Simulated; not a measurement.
# SmNi5, PBE: a self-consistent calculation at fixed positions

Program: an electronic-structure code (development build), plane waves with its own PAW datasets. The cell is strained, with displaced atoms. It was generated, and needn't be a real material.

## Input

Lengths are in Å, energies in eV and positions fractional. Keys for the starting density, mixing and convergence are left out.

```yaml
crystal:
  lattice:
    - [2.450359, 4.348032, -0.032348]
    - [-2.441657, 4.343007, 0.027751]
    - [-0.048558, -0.002144, 4.00021]
  atoms:
    - { symbol: Sm, position: [0.00627, 0.00583, 0.937789], spin: 5.0 }
    - { symbol: Ni, position: [0.303982, 0.359388, 0.978846], spin: 2.0 }
    - { symbol: Ni, position: [0.753239, 0.581448, 0.059159], spin: 2.0 }
    - { symbol: Ni, position: [0.540327, 0.449075, 0.46649], spin: 2.0 }
    - { symbol: Ni, position: [0.511863, 0.996213, 0.489835], spin: 2.0 }
    - { symbol: Ni, position: [0.973671, 0.529152, 0.523632], spin: 2.0 }
kpoints:
  mp_grid: { grid: [4, 4, 5], shift: [0.0, 0.5, 0.5] }
magnetization:
  spin_polarized: true
scf:
  occupations: { method: fermi_dirac, width: 0.0263 }
hamiltonian:
  pseudopotentials: { kind: paw }
  xc: pbe
basis:
  ecutwfc: 420
```

## Result

- Free energy: -37443.0066 eV per cell, -6240.5011 eV per atom (its zero depends on the PAW datasets)
- Energy extrapolated to zero smearing: -37442.9907 eV per cell
- Valence electrons: 106
- k-points at the start of the run: 40
- Spin: collinear
- Total spin moment of the cell: about 3.7 μB

Electrons near each atom are the smooth valence density's integral over a sphere (radii in Å: Sm 1.40, Ni 1.38). The spheres may overlap, only waves up to 11 Å⁻¹ are summed, and the values aren't ionic charges. The spin moments are the program's own, from other spheres that don't overlap.

| Atom | Electrons | Spin moment, μB |
|---|---|---|
| Sm 1 | 13.84 | 5.29 |
| Ni 2 | 17.86 | -0.43 |
| Ni 3 | 18.10 | -0.41 |
| Ni 4 | 17.82 | -0.47 |
| Ni 5 | 17.74 | -0.43 |
| Ni 6 | 18.15 | -0.41 |

Long-wave Fourier components of the smooth valence density, as its integral over the cell times exp(-iG·r), in electrons:

| h k l | d, Å | Re | Im |
|---|---|---|---|
| 1 1 0 | 4.346 | -20.1 | 1.13 |
| 1 0 0 | 4.266 | -8.64 | 8.06 |
| 0 1 0 | 4.259 | -26.5 | -6.53 |
| 0 0 1 | 3.999 | -5.68 | -1.21 |
| 1 0 -1 | 2.950 | 9.62 | -15.0 |
| 0 1 1 | 2.946 | 3.29 | 3.18 |
| 1 1 -1 | 2.944 | 13.5 | -2.66 |
| 1 1 1 | 2.941 | 2.87 | -0.94 |
| 1 0 1 | 2.886 | 23.6 | 1.19 |
| 0 1 -1 | 2.886 | -2.12 | -9.21 |
| 2 1 0 | 2.495 | 17.5 | -5.84 |
| 1 2 0 | 2.490 | 18.0 | -3.09 |
| 1 -1 0 | 2.446 | 10.6 | -16.1 |
| 2 2 0 | 2.173 | 28.5 | -1.05 |

This state isn't known to be the ground state. An open f shell has many self-consistent states, and a run often ends in a higher one.
